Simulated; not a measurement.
# Ni4F8, r2SCAN: a self-consistent calculation at fixed positions

Program: an electronic-structure code (development build), plane waves with its own PAW datasets. The cell matches entry 9009077 of the Crystallography Open Database, at 0.998 times its volume per atom.

## Input

Lengths are in Å, energies in eV and positions fractional. Keys for the starting density, mixing and convergence are left out.

```yaml
crystal:
  lattice:
    - [4.64782751, 0.0, 0.0]
    - [0.0, 9.29565502, 0.0]
    - [0.0, 0.0, 3.08176169]
  atoms:
    - { symbol: Ni, position: [0.0, 0.0, 0.0] }
    - { symbol: Ni, position: [0.0, 0.5, 0.0] }
    - { symbol: Ni, position: [0.5, 0.25, 0.5] }
    - { symbol: Ni, position: [0.5, 0.75, 0.5] }
    - { symbol: F, position: [0.302, 0.151, 0.0] }
    - { symbol: F, position: [0.302, 0.651, 0.0] }
    - { symbol: F, position: [0.198, 0.401, 0.5] }
    - { symbol: F, position: [0.198, 0.901, 0.5] }
    - { symbol: F, position: [0.698, 0.349, 0.0] }
    - { symbol: F, position: [0.698, 0.849, 0.0] }
    - { symbol: F, position: [0.802, 0.099, 0.5] }
    - { symbol: F, position: [0.802, 0.599, 0.5] }
kpoints:
  mp_grid: { grid: [4, 2, 6], shift: [0.5, 0.0, 0.5] }
magnetization:
  spin_polarized: true
scf:
  occupations: { method: cold, width: 0.2563 }
hamiltonian:
  pseudopotentials: { kind: paw }
  xc: r2scan
basis:
  ecutwfc: 500
```

## Result

- Free energy: -29863.0698 eV per cell, -2488.5892 eV per atom (its zero depends on the PAW datasets)
- Energy extrapolated to zero smearing: -29863.0698 eV per cell
- Valence electrons: 128
- k-points at the start of the run: 24 (the crystal's symmetry wasn't imposed)
- Spin: collinear
- Total spin moment of the cell: about 0.0 μB

Electrons near each atom are the smooth valence density's integral over a sphere (radii in Å: Ni 1.38, F 0.96). The spheres may overlap, only waves up to 11 Å⁻¹ are summed, and the values aren't ionic charges. The spin moments are the program's own, from other spheres that don't overlap.

| Atom | Electrons | Spin moment, μB |
|---|---|---|
| Ni 1 | 17.56 | -1.70 |
| Ni 2 | 17.56 | -1.70 |
| Ni 3 | 17.56 | 1.70 |
| Ni 4 | 17.56 | 1.70 |
| F 5 | 6.76 | 0.04 |
| F 6 | 6.76 | 0.04 |
| F 7 | 6.76 | -0.04 |
| F 8 | 6.76 | -0.04 |
| F 9 | 6.76 | 0.04 |
| F 10 | 6.76 | 0.04 |
| F 11 | 6.76 | -0.04 |
| F 12 | 6.76 | -0.04 |

Long-wave Fourier components of the smooth valence density, as its integral over the cell times exp(-iG·r), in electrons:

| h k l | d, Å | Re | Im |
|---|---|---|---|
| 1 2 0 | 3.287 | 60.3 | 0.00 |
| 1 -2 0 | 3.287 | 60.3 | 0.00 |
| 0 2 1 | 2.568 | 36.9 | 0.00 |
| 0 2 -1 | 2.568 | 36.9 | 0.00 |
| 1 0 1 | 2.568 | 36.9 | 0.00 |
| 1 0 -1 | 2.568 | 36.9 | 0.00 |
| 0 4 0 | 2.324 | 17.6 | 0.00 |
| 2 0 0 | 2.324 | 17.6 | 0.00 |
| 1 2 1 | 2.248 | -32.2 | 0.00 |
| 1 2 -1 | 2.248 | -32.2 | 0.00 |
| 1 -2 1 | 2.248 | 32.2 | 0.00 |
| 1 -2 -1 | 2.248 | 32.2 | 0.00 |
| 1 4 0 | 2.079 | 19.2 | 0.00 |
| 1 -4 0 | 2.079 | -19.2 | 0.00 |

This state isn't known to be the ground state.
